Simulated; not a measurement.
# Sm2S4Rb2, r2SCAN: a self-consistent calculation at fixed positions

Program: an electronic-structure code (development build), plane waves with its own PAW datasets. The cell is a slab in vacuum. It was generated, and needn't be a real material.

## Input

Lengths are in Å, energies in eV and positions fractional. Keys for the starting density, mixing and convergence are left out.

```yaml
crystal:
  lattice:
    - [3.993154, 0.0, 0.0]
    - [-1.967537, -7.563664, 0.0]
    - [0.0, 0.0, 23.17792059]
  atoms:
    - { symbol: Sm, position: [0.763434, 0.4677, 0.43963455] }
    - { symbol: Sm, position: [0.195677, 0.40725, 0.58348154] }
    - { symbol: S, position: [0.398343, 0.670166, 0.40306882] }
    - { symbol: S, position: [0.82905, 0.581449, 0.55688894] }
    - { symbol: S, position: [0.188049, 0.251565, 0.48152801] }
    - { symbol: S, position: [0.578605, 0.156036, 0.63327168] }
    - { symbol: Rb, position: [0.036978, 0.981438, 0.36672833] }
    - { symbol: Rb, position: [0.447092, 0.939138, 0.51686902] }
kpoints:
  mp_grid: { grid: [5, 3, 1], shift: [0.5, 0.5, 0.0] }
magnetization:
  spin_polarized: false
scf:
  occupations: { method: fermi_dirac, width: 0.0609 }
  lower_state_search: standard
hamiltonian:
  pseudopotentials: { kind: paw }
  xc: r2scan
efield:
  axis: 3
  dipole_correction: true
  amplitude: -0.069
basis:
  ecutwfc: 500
```

## Result

- Free energy: -26696.8194 eV per cell, -3337.1024 eV per atom (its zero depends on the PAW datasets)
- Energy extrapolated to zero smearing: -26696.7307 eV per cell
- Valence electrons: 74
- k-points at the start of the run: 8
- Spin: not polarised

Electrons near each atom are the smooth valence density's integral over a sphere (radii in Å: Sm 1.40, S 1.32, Rb 1.40). The spheres may overlap, only waves up to 11 Å⁻¹ are summed, and the values aren't ionic charges.

| Atom | Electrons |
|---|---|
| Sm 1 | 13.76 |
| Sm 2 | 13.84 |
| S 3 | 5.42 |
| S 4 | 5.59 |
| S 5 | 5.47 |
| S 6 | 5.10 |
| Rb 7 | 7.47 |
| Rb 8 | 7.50 |

Long-wave Fourier components of the smooth valence density, as the integral over the cell of the density times exp(-iG·r), in electrons:

| h k l | d, Å | Re | Im |
|---|---|---|---|
| 0 0 1 | 23.178 | -63.3 | -1.02 |
| 0 0 2 | 11.589 | 37.2 | 1.11 |
| 0 0 3 | 7.726 | -9.03 | -0.18 |
| 0 1 0 | 7.564 | -15.2 | -9.29 |
| 0 1 1 | 7.191 | 23.1 | 4.58 |
| 0 1 -1 | 7.191 | 7.42 | 11.0 |
| 0 1 2 | 6.334 | -24.6 | -0.41 |
| 0 1 -2 | 6.334 | -3.17 | -8.14 |
| 0 0 4 | 5.795 | -9.78 | -0.89 |
| 0 1 3 | 5.405 | 15.5 | -0.39 |
| 0 1 -3 | 5.405 | 1.18 | 1.85 |
| 0 0 5 | 4.636 | 15.7 | 0.91 |
| 0 1 4 | 4.600 | 2.39 | -2.28 |
| 0 1 -4 | 4.600 | 1.83 | 4.97 |

This state isn't known to be the ground state. Spin polarisation was switched off, and a magnetic state may lie much lower.
